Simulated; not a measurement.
# SmPd2Ga2, PBE: a self-consistent calculation at fixed positions

Program: an electronic-structure code (development build), plane waves with its own PAW datasets. The cell matches entry 4312427 of the Crystallography Open Database, at 0.984 times its volume per atom.

## Input

Lengths are in Å, energies in eV and positions fractional. Keys for the starting density, mixing and convergence are left out.

```yaml
crystal:
  lattice:
    - [0.0, 4.193848, 0.0]
    - [4.193848, 0.0, 0.0]
    - [2.096924, 2.096924, -5.178413]
  atoms:
    - { symbol: Sm, position: [0.0, 0.0, 0.0] }
    - { symbol: Pd, position: [0.75, 0.25, 0.5] }
    - { symbol: Pd, position: [0.25, 0.75, 0.5] }
    - { symbol: Ga, position: [0.3814, 0.3814, 0.2372] }
    - { symbol: Ga, position: [0.6186, 0.6186, 0.7628] }
kpoints:
  mp_grid: { grid: [5, 5, 4], shift: [0.5, 0.5, 0.5] }
magnetization:
  spin_polarized: false
scf:
  occupations: { method: fermi_dirac }
  lower_state_search: "off"
hamiltonian:
  pseudopotentials: { kind: paw }
  xc: pbe
basis:
  ecutwfc: 420
```

## Result

- Free energy: -29755.4768 eV per cell, -5951.0954 eV per atom (its zero depends on the PAW datasets)
- Energy extrapolated to zero smearing: -29755.0338 eV per cell
- Valence electrons: 78
- k-points at the start of the run: 30
- Spin: not polarised

Electrons near each atom are the smooth valence density's integral over a sphere (radii in Å: Sm 1.40, Pd 1.40, Ga 1.40). The spheres may overlap, only waves up to 11 Å⁻¹ are summed, and the values aren't ionic charges.

| Atom | Electrons |
|---|---|
| Sm 1 | 13.68 |
| Pd 2 | 17.49 |
| Pd 3 | 17.49 |
| Ga 4 | 12.42 |
| Ga 5 | 12.42 |

Long-wave Fourier components of the smooth valence density, as its integral over the cell times exp(-iG·r), in electrons:

| h k l | d, Å | Re | Im |
|---|---|---|---|
| 0 0 1 | 5.178 | -16.5 | 0.00 |
| 0 1 0 | 3.887 | -4.42 | 0.00 |
| 0 1 1 | 3.887 | -4.42 | 0.00 |
| 1 0 0 | 3.887 | -4.42 | 0.00 |
| 1 0 1 | 3.887 | -4.42 | 0.00 |
| 1 1 1 | 2.966 | 3.49 | 0.00 |
| 1 -1 0 | 2.966 | 3.48 | 0.00 |
| 0 1 2 | 2.665 | 18.1 | 0.00 |
| 0 1 -1 | 2.665 | 18.1 | 0.00 |
| 1 0 2 | 2.665 | 18.1 | 0.00 |
| 1 0 -1 | 2.665 | 18.1 | 0.00 |
| 0 0 2 | 2.589 | 11.2 | 0.00 |
| 1 1 0 | 2.573 | 28.9 | 0.00 |
| 1 1 2 | 2.573 | 28.9 | 0.00 |

This state isn't known to be the ground state.
